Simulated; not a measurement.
# AgSb2F12, a composed functional: a self-consistent calculation at fixed positions

Program: an electronic-structure code (development build), plane waves with its own PAW datasets. The cell is strained, with displaced atoms. It was generated, and needn't be a real material.

## Input

Lengths are in Å, energies in eV and positions fractional. Keys for the starting density, mixing and convergence are left out.

```yaml
crystal:
  lattice:
    - [5.252849, -0.005452, 0.004502]
    - [2.292787, 4.984371, 0.005511]
    - [0.155873, 2.32012, 8.491741]
  atoms:
    - { symbol: Ag, position: [0.490589, 0.499273, 0.501705] }
    - { symbol: Sb, position: [0.738343, 0.01045, 0.236538] }
    - { symbol: Sb, position: [0.268111, 0.988289, 0.764849] }
    - { symbol: F, position: [0.35088, 0.234832, 0.224571] }
    - { symbol: F, position: [0.64457, 0.771612, 0.770921] }
    - { symbol: F, position: [0.77087, 0.220439, 0.367713] }
    - { symbol: F, position: [0.219706, 0.776227, 0.626165] }
    - { symbol: F, position: [0.701197, 0.767652, 0.13798] }
    - { symbol: F, position: [0.30976, 0.233493, 0.86494] }
    - { symbol: F, position: [0.796735, 0.239497, 0.061403] }
    - { symbol: F, position: [0.205838, 0.762539, 0.936498] }
    - { symbol: F, position: [0.691227, 0.77969, 0.430486] }
    - { symbol: F, position: [0.308742, 0.228942, 0.570918] }
    - { symbol: F, position: [0.11244, 0.782106, 0.293175] }
    - { symbol: F, position: [0.888111, 0.207491, 0.708442] }
kpoints:
  mp_grid: { grid: [4, 4, 2], shift: [0.5, 0.5, 0.0] }
magnetization:
  spin_polarized: false
scf:
  occupations: { method: fermi_dirac, width: 0.0103 }
  lower_state_search: "off"
hamiltonian:
  pseudopotentials: { kind: paw }
  xc: { exchange: rpw86, correlation: none }
basis:
  ecutwfc: 420
```

## Result

- Free energy: -30163.8603 eV per cell, -2010.9240 eV per atom (its zero depends on the PAW datasets)
- Energy extrapolated to zero smearing: -30163.8601 eV per cell
- Valence electrons: 133
- k-points at the start of the run: 16
- Spin: not polarised

Electrons near each atom are the smooth valence density's integral over a sphere (radii in Å: Ag 1.40, Sb 1.40, F 0.96). The spheres may overlap, only waves up to 11 Å⁻¹ are summed, and the values aren't ionic charges.

| Atom | Electrons |
|---|---|
| Ag 1 | 17.81 |
| Sb 2 | 14.62 |
| Sb 3 | 14.51 |
| F 4 | 6.72 |
| F 5 | 6.75 |
| F 6 | 6.76 |
| F 7 | 6.72 |
| F 8 | 6.75 |
| F 9 | 6.72 |
| F 10 | 6.73 |
| F 11 | 6.74 |
| F 12 | 6.74 |
| F 13 | 6.75 |
| F 14 | 6.78 |
| F 15 | 6.76 |

Long-wave Fourier components of the smooth valence density, as the integral over the cell of the density times exp(-iG·r), in electrons:

| h k l | d, Å | Re | Im |
|---|---|---|---|
| 0 0 1 | 8.490 | -16.9 | 0.07 |
| 0 1 0 | 4.809 | 17.8 | 0.02 |
| 0 1 1 | 4.759 | 14.2 | -0.30 |
| 1 0 0 | 4.752 | -18.8 | -0.82 |
| 1 1 0 | 4.461 | 14.2 | 2.49 |
| 1 0 -1 | 4.329 | -16.5 | 1.60 |
| 0 0 2 | 4.245 | -14.4 | -0.32 |
| 1 1 1 | 4.227 | 16.9 | -1.46 |
| 1 0 1 | 3.986 | 43.8 | 0.02 |
| 0 1 -1 | 3.778 | 14.9 | -0.67 |
| 1 1 -1 | 3.719 | -41.2 | -1.54 |
| 0 1 2 | 3.705 | -39.3 | 0.67 |
| 1 1 2 | 3.344 | 15.9 | 0.65 |
| 1 0 -2 | 3.330 | -15.7 | -1.04 |

This state isn't known to be the ground state.
